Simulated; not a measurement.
# Y2O8In2, a composed functional: a self-consistent calculation at fixed positions

Program: an electronic-structure code (development build), plane waves with its own PAW datasets. The cell is a known structure type with other elements put in, at an estimated volume, with no exact symmetry. It was generated, and needn't be a real material.

## Input

Lengths are in Å, energies in eV and positions fractional. Keys for the starting density, mixing and convergence are left out.

```yaml
crystal:
  lattice:
    - [5.26994658, 0.01673321, 0.00575859]
    - [0.01721592, 5.57155126, 0.06924664]
    - [-0.56558905, 0.06270316, 5.20476506]
  atoms:
    - { symbol: "Y", position: [0.249458, 0.778436, 0.043849] }
    - { symbol: "Y", position: [0.753192, 0.237988, 0.015923] }
    - { symbol: O, position: [0.508601, 0.428059, 0.265475] }
    - { symbol: O, position: [0.004821, 0.427825, 0.727165] }
    - { symbol: O, position: [0.52461, 0.574636, 0.708987] }
    - { symbol: O, position: [0.979717, 0.587391, 0.2557] }
    - { symbol: In, position: [0.239084, 0.27603, 0.474709] }
    - { symbol: In, position: [0.769351, 0.727933, 0.514534] }
    - { symbol: O, position: [0.077384, 0.076212, 0.2398] }
    - { symbol: O, position: [0.437655, 0.074745, 0.74368] }
    - { symbol: O, position: [0.867438, 0.92689, 0.789738] }
    - { symbol: O, position: [0.588751, 0.936784, 0.225924] }
kpoints:
  mp_grid: { grid: [4, 3, 4], shift: [0.0, 0.0, 0.5] }
magnetization:
  spin_polarized: false
scf:
  occupations: { method: fermi_dirac }
  lower_state_search: "off"
hamiltonian:
  pseudopotentials: { kind: paw }
  xc: { exchange: { rpbe: 0.2, rpw86: 0.8 }, correlation: pbe }
basis:
  ecutwfc: 420
```

## Result

- Free energy: -23615.2896 eV per cell, -1967.9408 eV per atom (its zero depends on the PAW datasets)
- Energy extrapolated to zero smearing: -23615.0276 eV per cell
- Valence electrons: 96
- k-points at the start of the run: 24
- Spin: not polarised

Electrons near each atom are the smooth valence density's integral over a sphere (radii in Å: Y 1.40, O 0.95, In 1.40). The spheres may overlap, only waves up to 11 Å⁻¹ are summed, and the values aren't ionic charges.

| Atom | Electrons |
|---|---|
| Y 1 | 9.01 |
| Y 2 | 9.13 |
| O 3 | 5.61 |
| O 4 | 5.57 |
| O 5 | 5.56 |
| O 6 | 5.67 |
| In 7 | 12.19 |
| In 8 | 12.30 |
| O 9 | 5.83 |
| O 10 | 5.58 |
| O 11 | 5.67 |
| O 12 | 5.68 |

Long-wave Fourier components of the smooth valence density, as its integral over the cell times exp(-iG·r), in electrons:

| h k l | d, Å | Re | Im |
|---|---|---|---|
| 0 1 0 | 5.570 | -0.71 | -0.03 |
| 1 0 0 | 5.240 | 1.04 | 4.02 |
| 0 0 1 | 5.204 | -5.21 | -4.14 |
| 1 0 -1 | 3.908 | 4.53 | 2.72 |
| 0 1 1 | 3.851 | 7.76 | -0.29 |
| 1 1 0 | 3.833 | -10.9 | 0.81 |
| 1 -1 0 | 3.800 | 8.54 | -0.41 |
| 0 1 -1 | 3.756 | 9.47 | 0.75 |
| 1 0 1 | 3.509 | -4.19 | -0.20 |
| 1 -1 -1 | 3.217 | -23.1 | 0.09 |
| 1 1 -1 | 3.181 | 25.5 | 4.02 |
| 1 1 1 | 3.000 | 24.8 | -2.97 |
| 1 -1 1 | 2.939 | -26.6 | 0.92 |
| 0 2 0 | 2.785 | -2.46 | 0.24 |

This state isn't known to be the ground state.
